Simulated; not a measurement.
# Ge2BLi4, a composed functional: a self-consistent calculation at fixed positions

Program: an electronic-structure code (development build), plane waves with its own PAW datasets. The cell is strained, with displaced atoms. It was generated, and needn't be a real material.

## Input

Lengths are in Å, energies in eV and positions fractional. Keys for the starting density, mixing and convergence are left out.

```yaml
crystal:
  lattice:
    - [4.46293, -0.000282, 0.002699]
    - [-2.231709, 3.872201, -0.000109]
    - [-2.227851, 1.292788, 6.113465]
  atoms:
    - { symbol: Ge, position: [0.423756, 0.645977, 0.204953] }
    - { symbol: Ge, position: [0.240161, 0.737594, 0.806551] }
    - { symbol: B, position: [0.107389, 0.856623, 0.421093] }
    - { symbol: Li, position: [0.825799, 0.198419, 0.489371] }
    - { symbol: Li, position: [0.71479, 0.267817, 0.119447] }
    - { symbol: Li, position: [0.939445, 0.9864, 0.943794] }
    - { symbol: Li, position: [0.627192, 0.549391, 0.625909] }
kpoints:
  mp_grid: { grid: [3, 3, 2], shift: [0, 0, 0] }
magnetization:
  spin_polarized: false
scf:
  occupations: { method: fermi_dirac }
hamiltonian:
  pseudopotentials: { kind: paw }
  xc:
    exchange: pbe
    correlation: pbe
    exx: { coeff: 0.246, omega: 0.178 }
basis:
  ecutwfc: 420
```

## Result

The hybrid ran on the mesh above. Its free energy and density were then corrected to a 5×5×3 mesh, by adding the change that a PBE run showed between the two meshes.

- Free energy: -9564.9134 eV per cell, -1366.4162 eV per atom (its zero depends on the PAW datasets)
- Valence electrons: 43
- k-points at the start of the run: 10
- Spin: not polarised

Electrons near each atom are the smooth valence density's integral over a sphere (radii in Å: Ge 1.40, B 1.15, Li 1.40). The spheres may overlap, only waves up to 11 Å⁻¹ are summed, and the values aren't ionic charges.

| Atom | Electrons |
|---|---|
| Ge 1 | 12.86 |
| Ge 2 | 12.96 |
| B 3 | 2.25 |
| Li 4 | 2.72 |
| Li 5 | 2.80 |
| Li 6 | 2.75 |
| Li 7 | 2.87 |

Long-wave Fourier components of the smooth valence density, as its integral over the cell times exp(-iG·r), in electrons:

| h k l | d, Å | Re | Im |
|---|---|---|---|
| 0 0 1 | 6.114 | 5.64 | -0.61 |
| 0 1 0 | 3.788 | -5.80 | 17.7 |
| 1 0 0 | 3.784 | -6.56 | -10.8 |
| 1 -1 -1 | 3.783 | -12.1 | 12.5 |
| 0 1 1 | 3.568 | -3.77 | 9.36 |
| 1 -1 0 | 3.564 | -8.35 | 9.33 |
| 1 0 -1 | 3.561 | -6.92 | -13.7 |
| 0 0 2 | 3.057 | -11.6 | 0.09 |
| 1 0 1 | 2.958 | 2.78 | 3.72 |
| 0 1 -1 | 2.958 | 2.71 | 0.77 |
| 1 -1 -2 | 2.955 | 1.74 | -1.03 |
| 0 1 2 | 2.664 | 3.61 | -7.97 |
| 1 -1 1 | 2.662 | 5.80 | -4.20 |
| 1 0 -2 | 2.659 | 2.30 | 4.01 |

This state isn't known to be the ground state.
